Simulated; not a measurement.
# LaPb6, a composed functional: a self-consistent calculation at fixed positions

Program: an electronic-structure code (development build), plane waves with its own PAW datasets. The cell is a known structure type with other elements put in, at an estimated volume. It was generated, and needn't be a real material.

## Input

Lengths are in Å, energies in eV and positions fractional. Keys for the starting density, mixing and convergence are left out.

```yaml
crystal:
  lattice:
    - [6.125715, 0.0, 0.0]
    - [0.0, 6.125715, 0.0]
    - [0.0, 0.0, 6.125715]
  atoms:
    - { symbol: La, position: [0.5, 0.5, 0.5] }
    - { symbol: Pb, position: [0.0, 0.0, 0.29823] }
    - { symbol: Pb, position: [0.0, 0.0, 0.70177] }
    - { symbol: Pb, position: [0.29823, 0.0, 0.0] }
    - { symbol: Pb, position: [0.70177, 0.0, 0.0] }
    - { symbol: Pb, position: [0.0, 0.29823, 0.0] }
    - { symbol: Pb, position: [0.0, 0.70177, 0.0] }
kpoints:
  mp_grid: { grid: [3, 3, 3], shift: [0.0, 0.0, 0.0] }
magnetization:
  spin_polarized: false
scf:
  occupations: { method: methfessel_paxton, width: 0.0116 }
  lower_state_search: "off"
hamiltonian:
  pseudopotentials: { kind: paw }
  xc: { exchange: slater, correlation: pbe }
basis:
  ecutwfc: 420
```

## Result

- Free energy: -75026.8391 eV per cell, -10718.1199 eV per atom (its zero depends on the PAW datasets)
- Energy extrapolated to zero smearing: -75026.8390 eV per cell
- Valence electrons: 95
- k-points at the start of the run: 4
- Spin: not polarised

Electrons near each atom are the smooth valence density's integral over a sphere (radii in Å: La 1.40, Pb 1.40). The spheres may overlap, only waves up to 11 Å⁻¹ are summed, and the values aren't ionic charges.

| Atom | Electrons |
|---|---|
| La 1 | 7.98 |
| Pb 2 | 12.75 |
| Pb 3 | 12.75 |
| Pb 4 | 12.75 |
| Pb 5 | 12.75 |
| Pb 6 | 12.75 |
| Pb 7 | 12.75 |

Long-wave Fourier components of the smooth valence density, as its integral over the cell times exp(-iG·r), in electrons:

| h k l | d, Å | Re | Im |
|---|---|---|---|
| 0 0 1 | 6.126 | 31.9 | 0.00 |
| 0 1 0 | 6.126 | 31.9 | 0.00 |
| 1 0 0 | 6.126 | 31.9 | 0.00 |
| 0 1 1 | 4.332 | 14.3 | 0.00 |
| 0 1 -1 | 4.332 | 14.3 | 0.00 |
| 1 0 1 | 4.332 | 14.3 | 0.00 |
| 1 0 -1 | 4.332 | 14.3 | 0.00 |
| 1 1 0 | 4.332 | 14.3 | 0.00 |
| 1 -1 0 | 4.332 | 14.3 | 0.00 |
| 1 1 1 | 3.537 | -20.4 | 0.00 |
| 1 1 -1 | 3.537 | -20.4 | 0.00 |
| 1 -1 1 | 3.537 | -20.4 | 0.00 |
| 1 -1 -1 | 3.537 | -20.4 | 0.00 |
| 0 0 2 | 3.063 | 22.2 | 0.00 |

This state isn't known to be the ground state.
